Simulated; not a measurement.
# O8Hg2S2, r2SCAN: a self-consistent calculation at fixed positions

Program: an electronic-structure code (development build), plane waves with its own PAW datasets. The cell matches entry 8104226 of the Crystallography Open Database, at 0.973 times its volume per atom.

## Input

Lengths are in Å, energies in eV and positions fractional. Keys for the starting density, mixing and convergence are left out.

```yaml
crystal:
  lattice:
    - [4.74174182, 0.0, 0.0]
    - [0.0, 4.77741637, 0.0]
    - [0.0, 0.0, 6.52150531]
  atoms:
    - { symbol: O, position: [0.7, 0.062, 0.0] }
    - { symbol: O, position: [0.3, 0.562, 0.5] }
    - { symbol: O, position: [0.363, 0.682, 0.0] }
    - { symbol: O, position: [0.637, 0.182, 0.5] }
    - { symbol: O, position: [0.812, 0.655, 0.19] }
    - { symbol: O, position: [0.812, 0.655, 0.81] }
    - { symbol: O, position: [0.188, 0.155, 0.69] }
    - { symbol: O, position: [0.188, 0.155, 0.31] }
    - { symbol: Hg, position: [0.172, 0.25, 0.0] }
    - { symbol: Hg, position: [0.828, 0.75, 0.5] }
    - { symbol: S, position: [0.674, 0.75, 0.0] }
    - { symbol: S, position: [0.326, 0.25, 0.5] }
kpoints:
  mp_grid: { grid: [4, 4, 3], shift: [0.0, 0.0, 0.5] }
magnetization:
  spin_polarized: false
scf:
  occupations: { method: gaussian, width: 0.0984 }
  lower_state_search: "off"
hamiltonian:
  pseudopotentials: { kind: paw }
  xc: r2scan
basis:
  ecutwfc: 500
```

## Result

- Free energy: -34007.6334 eV per cell, -2833.9694 eV per atom (its zero depends on the PAW datasets)
- Energy extrapolated to zero smearing: -34007.6334 eV per cell
- Valence electrons: 100
- k-points at the start of the run: 18
- Spin: not polarised

Electrons near each atom are the smooth valence density's integral over a sphere (radii in Å: O 0.95, Hg 1.40, S 1.32). The spheres may overlap, only waves up to 11 Å⁻¹ are summed, and the values aren't ionic charges.

| Atom | Electrons |
|---|---|
| O 1 | 5.94 |
| O 2 | 5.94 |
| O 3 | 5.91 |
| O 4 | 5.91 |
| O 5 | 6.00 |
| O 6 | 6.00 |
| O 7 | 6.00 |
| O 8 | 6.00 |
| Hg 9 | 18.53 |
| Hg 10 | 18.53 |
| S 11 | 9.96 |
| S 12 | 9.96 |

Long-wave Fourier components of the smooth valence density, as its integral over the cell times exp(-iG·r), in electrons:

| h k l | d, Å | Re | Im |
|---|---|---|---|
| 1 0 0 | 4.742 | 9.39 | 0.00 |
| 0 1 1 | 3.854 | 1.06 | -11.5 |
| 0 1 -1 | 3.854 | 1.06 | -11.5 |
| 1 0 1 | 3.835 | 0.00 | -11.4 |
| 1 0 -1 | 3.835 | 0.00 | -11.4 |
| 1 1 0 | 3.365 | -33.0 | 1.57 |
| 1 -1 0 | 3.365 | 33.0 | 1.57 |
| 0 0 2 | 3.261 | 36.6 | 0.00 |
| 1 1 1 | 2.991 | -1.59 | -15.9 |
| 1 1 -1 | 2.991 | -1.59 | -15.9 |
| 1 -1 1 | 2.991 | -1.59 | 15.9 |
| 1 -1 -1 | 2.991 | -1.59 | 15.9 |
| 1 0 2 | 2.687 | -3.51 | 0.00 |
| 1 0 -2 | 2.687 | -3.51 | 0.00 |

This state isn't known to be the ground state.
